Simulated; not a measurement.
# Se4Nb2Ca2, a composed functional: a self-consistent calculation at fixed positions

Program: an electronic-structure code (development build), plane waves with its own PAW datasets. The cell is a known structure type with other elements put in, at an estimated volume. It was generated, and needn't be a real material.

## Input

Lengths are in Å, energies in eV and positions fractional. Keys for the starting density, mixing and convergence are left out.

```yaml
crystal:
  lattice:
    - [1.77581541, 3.07579829, 0.0]
    - [-1.77581541, 3.07579829, 0.0]
    - [0.0, 0.0, 15.700333]
  atoms:
    - { symbol: Se, position: [0.3333, 0.3334, 0.141] }
    - { symbol: Se, position: [0.6666, 0.6667, 0.641] }
    - { symbol: Se, position: [0.3333, 0.3334, 0.359] }
    - { symbol: Se, position: [0.6667, 0.6667, 0.859] }
    - { symbol: Nb, position: [0.0, 0.0, 0.25] }
    - { symbol: Nb, position: [0.0, 0.0, 0.75] }
    - { symbol: Ca, position: [0.0, 0.0, 0.0] }
    - { symbol: Ca, position: [0.0, 0.0, 0.5] }
kpoints:
  mp_grid: { grid: [6, 6, 2], shift: [0.0, 0.0, 0.0] }
magnetization:
  spin_polarized: false
scf:
  occupations: { method: cold, width: 0.0251 }
  lower_state_search: "off"
hamiltonian:
  pseudopotentials: { kind: paw }
  xc: { exchange: { b88: 0.18, rpbe: 0.82 }, correlation: pbe }
basis:
  ecutwfc: 420
```

## Result

- Free energy: -34675.7865 eV per cell, -4334.4733 eV per atom (its zero depends on the PAW datasets)
- Energy extrapolated to zero smearing: -34675.7865 eV per cell
- Valence electrons: 110
- k-points at the start of the run: 26
- Spin: not polarised

Electrons near each atom are the smooth valence density's integral over a sphere (radii in Å: Se 1.40, Nb 1.40, Ca 1.40). The spheres may overlap, only waves up to 11 Å⁻¹ are summed, and the values aren't ionic charges.

| Atom | Electrons |
|---|---|
| Se 1 | 15.23 |
| Se 2 | 15.23 |
| Se 3 | 15.23 |
| Se 4 | 15.23 |
| Nb 5 | 11.24 |
| Nb 6 | 11.24 |
| Ca 7 | 8.54 |
| Ca 8 | 8.54 |

Long-wave Fourier components of the smooth valence density, as its integral over the cell times exp(-iG·r), in electrons:

| h k l | d, Å | Re | Im |
|---|---|---|---|
| 0 0 2 | 7.850 | -17.5 | 0.00 |
| 0 0 4 | 3.925 | -15.5 | 0.00 |
| 0 1 0 | 3.076 | 3.15 | 0.01 |
| 1 0 0 | 3.076 | 3.15 | 0.00 |
| 1 1 0 | 3.076 | 3.15 | 0.00 |
| 0 1 1 | 3.018 | -29.3 | 0.01 |
| 0 1 -1 | 3.018 | 29.3 | -0.01 |
| 1 0 1 | 3.018 | -29.3 | 0.00 |
| 1 0 -1 | 3.018 | 29.3 | 0.01 |
| 1 1 1 | 3.018 | 29.3 | 0.00 |
| 1 1 -1 | 3.018 | -29.3 | 0.01 |
| 0 1 2 | 2.864 | 2.24 | 0.00 |
| 0 1 -2 | 2.864 | 2.24 | 0.00 |
| 1 0 2 | 2.864 | 2.24 | 0.01 |

This state isn't known to be the ground state.
